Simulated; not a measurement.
# Cu4Cl8Ru7Al7, r2SCAN: a self-consistent calculation at fixed positions

Program: an electronic-structure code (development build), plane waves with its own PAW datasets. The cell is a stack of two films. It was generated, and needn't be a real material.

## Input

Lengths are in Å, energies in eV and positions fractional. Keys for the starting density, mixing and convergence are left out.

```yaml
crystal:
  lattice:
    - [3.932106, -0.039435, 0.069542]
    - [-0.665182, -2.943652, -0.006785]
    - [0.659048, -0.070307, 37.406543]
  atoms:
    - { symbol: Cu, position: [0.888918, 0.867581, 0.126454] }
    - { symbol: Cu, position: [0.85488, 0.392584, 0.270061] }
    - { symbol: Cu, position: [0.989224, 0.965721, 0.417153] }
    - { symbol: Cu, position: [0.019284, 0.449992, 0.559848] }
    - { symbol: Cl, position: [0.552732, 0.223887, 0.091324] }
    - { symbol: Cl, position: [0.655151, 0.81258, 0.238854] }
    - { symbol: Cl, position: [0.715815, 0.32424, 0.382825] }
    - { symbol: Cl, position: [0.821896, 0.847046, 0.52134] }
    - { symbol: Cl, position: [0.996567, 0.977465, 0.0155] }
    - { symbol: Cl, position: [0.05915, 0.438986, 0.158063] }
    - { symbol: Cl, position: [0.078482, 0.988866, 0.302862] }
    - { symbol: Cl, position: [0.159386, 0.497011, 0.444801] }
    - { symbol: Ru, position: [0.563551, 0.428357, 0.606291] }
    - { symbol: Ru, position: [0.061655, 0.431253, 0.667792] }
    - { symbol: Ru, position: [0.562779, 0.411768, 0.723468] }
    - { symbol: Ru, position: [0.107599, 0.359285, 0.783804] }
    - { symbol: Ru, position: [0.563433, 0.413322, 0.841862] }
    - { symbol: Ru, position: [0.098164, 0.403907, 0.899173] }
    - { symbol: Ru, position: [0.546118, 0.418447, 0.961934] }
    - { symbol: Al, position: [0.036664, 0.850135, 0.601841] }
    - { symbol: Al, position: [0.540499, 0.874838, 0.665709] }
    - { symbol: Al, position: [0.065591, 0.841562, 0.73187] }
    - { symbol: Al, position: [0.56804, 0.874706, 0.779649] }
    - { symbol: Al, position: [0.100296, 0.930927, 0.843633] }
    - { symbol: Al, position: [0.57515, 0.854641, 0.90246] }
    - { symbol: Al, position: [0.0591, 0.832269, 0.958] }
kpoints:
  mp_grid: { grid: [5, 6, 1], shift: [0.5, 0.0, 0.5] }
magnetization:
  spin_polarized: false
scf:
  occupations: { method: cold, width: 0.07 }
  lower_state_search: "off"
hamiltonian:
  pseudopotentials: { kind: paw }
  xc: r2scan
total_charge: 2
basis:
  ecutwfc: 500
```

## Result

- Free energy: -80232.7054 eV per cell, -3085.8733 eV per atom (its zero depends on the PAW datasets)
- Energy extrapolated to zero smearing: -80232.7029 eV per cell
- Valence electrons: 263
- k-points at the start of the run: 16
- Spin: not polarised

Electrons near each atom are the smooth valence density's integral over a sphere (radii in Å: Cu 1.40, Cl 1.28, Ru 1.40, Al 1.40). The spheres may overlap, only waves up to 11 Å⁻¹ are summed, and the values aren't ionic charges.

| Atom | Electrons |
|---|---|
| Cu 1 | 18.98 |
| Cu 2 | 19.33 |
| Cu 3 | 19.52 |
| Cu 4 | 19.08 |
| Cl 5 | 6.14 |
| Cl 6 | 6.40 |
| Cl 7 | 6.22 |
| Cl 8 | 6.24 |
| Cl 9 | 6.16 |
| Cl 10 | 6.45 |
| Cl 11 | 6.30 |
| Cl 12 | 6.64 |
| Ru 13 | 15.48 |
| Ru 14 | 15.44 |
| Ru 15 | 15.61 |
| Ru 16 | 15.69 |
| Ru 17 | 15.54 |
| Ru 18 | 15.62 |
| Ru 19 | 15.34 |
| Al 20 | 3.62 |
| Al 21 | 3.13 |
| Al 22 | 3.19 |
| Al 23 | 3.16 |
| Al 24 | 3.21 |
| Al 25 | 3.12 |
| Al 26 | 3.12 |

Long-wave Fourier components of the smooth valence density, as its integral over the cell times exp(-iG·r), in electrons:

| h k l | d, Å | Re | Im |
|---|---|---|---|
| 0 0 1 | 37.389 | -6.36 | 32.0 |
| 0 0 2 | 18.694 | -13.2 | -0.82 |
| 0 0 3 | 12.463 | -4.18 | 12.5 |
| 0 0 4 | 9.347 | -19.0 | 3.14 |
| 0 0 5 | 7.478 | 0.07 | 5.84 |
| 0 0 6 | 6.231 | -43.8 | 29.6 |
| 0 0 7 | 5.341 | 59.1 | 43.0 |
| 0 0 8 | 4.674 | 6.38 | -26.6 |
| 0 0 9 | 4.154 | 5.15 | -2.45 |
| 1 0 0 | 3.842 | 49.7 | 26.0 |
| 1 0 1 | 3.836 | 1.52 | -27.6 |
| 1 0 -1 | 3.809 | -51.8 | 28.3 |
| 1 0 2 | 3.790 | 17.7 | -10.1 |
| 0 0 10 | 3.739 | -4.29 | -2.46 |

This state isn't known to be the ground state.
